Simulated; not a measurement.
# Mg2Mo2N4, r2SCAN with spin-orbit coupling: a self-consistent calculation at fixed positions

Program: an electronic-structure code (development build), plane waves with its own PAW datasets. The cell matches entry 7208132 of the Crystallography Open Database, at 1.024 times its volume per atom.

## Input

Lengths are in Å, energies in eV and positions fractional. Keys for the starting density, mixing and convergence are left out.

```yaml
crystal:
  lattice:
    - [2.934108, 0.0, 0.0]
    - [-1.467049, 2.541017, 0.0]
    - [0.0, 0.0, 10.634734]
  atoms:
    - { symbol: Mg, position: [0.0, 0.0, 0.0] }
    - { symbol: Mg, position: [0.0, 0.0, 0.5] }
    - { symbol: Mo, position: [0.33333, 0.66667, 0.75], spin: 2, spin_axis: [0.0, 0.0, 1.0] }
    - { symbol: Mo, position: [0.66666, 0.33333, 0.25], spin: 2, spin_axis: [0.0, 0.0, 1.0] }
    - { symbol: "N", position: [0.33333, 0.66667, 0.1384] }
    - { symbol: "N", position: [0.66666, 0.33333, 0.6384] }
    - { symbol: "N", position: [0.33333, 0.66667, 0.3616] }
    - { symbol: "N", position: [0.66667, 0.33334, 0.8616] }
kpoints:
  mp_grid: { grid: [7, 7, 2], shift: [0.0, 0.0, 0.5] }
magnetization:
  noncollinear: true
  spin_orbit: true
scf:
  occupations: { method: fermi_dirac }
hamiltonian:
  pseudopotentials: { kind: paw_fr }
  xc: r2scan
basis:
  ecutwfc: 500
```

## Result

- Free energy: -15323.3299 eV per cell, -1915.4162 eV per atom (its zero depends on the PAW datasets)
- Energy extrapolated to zero smearing: -15323.3256 eV per cell
- Valence electrons: 68
- k-points at the start of the run: 8
- Spin: spinor wavefunctions, with every site's spin moment under 0.01 μB

Electrons near each atom are the smooth valence density's integral over a sphere (radii in Å: Mg 1.40, Mo 1.40, N 1.02). The spheres may overlap, only waves up to 11 Å⁻¹ are summed, and the values aren't ionic charges.

| Atom | Electrons |
|---|---|
| Mg 1 | 9.39 |
| Mg 2 | 9.39 |
| Mo 3 | 13.42 |
| Mo 4 | 13.42 |
| N 5 | 5.12 |
| N 6 | 5.12 |
| N 7 | 5.12 |
| N 8 | 5.12 |

Long-wave Fourier components of the smooth valence density, as its integral over the cell times exp(-iG·r), in electrons:

| h k l | d, Å | Re | Im |
|---|---|---|---|
| 0 0 2 | 5.317 | -8.21 | 0.00 |
| 0 0 4 | 2.659 | 15.0 | 0.00 |
| 1 -1 0 | 2.541 | 0.88 | 0.00 |
| 1 0 0 | 2.541 | 0.88 | 0.00 |
| 0 1 0 | 2.541 | 0.88 | 0.00 |
| 1 0 1 | 2.471 | 2.95 | 0.00 |
| 1 0 -1 | 2.471 | -2.95 | 0.00 |
| 1 -1 1 | 2.471 | -2.95 | 0.00 |
| 1 -1 -1 | 2.471 | 2.95 | 0.00 |
| 0 1 1 | 2.471 | -2.95 | 0.00 |
| 0 1 -1 | 2.471 | 2.95 | 0.00 |
| 1 0 2 | 2.293 | 18.7 | 0.00 |
| 1 0 -2 | 2.293 | 18.7 | 0.00 |
| 1 -1 2 | 2.293 | 18.7 | 0.00 |

This state isn't known to be the ground state.
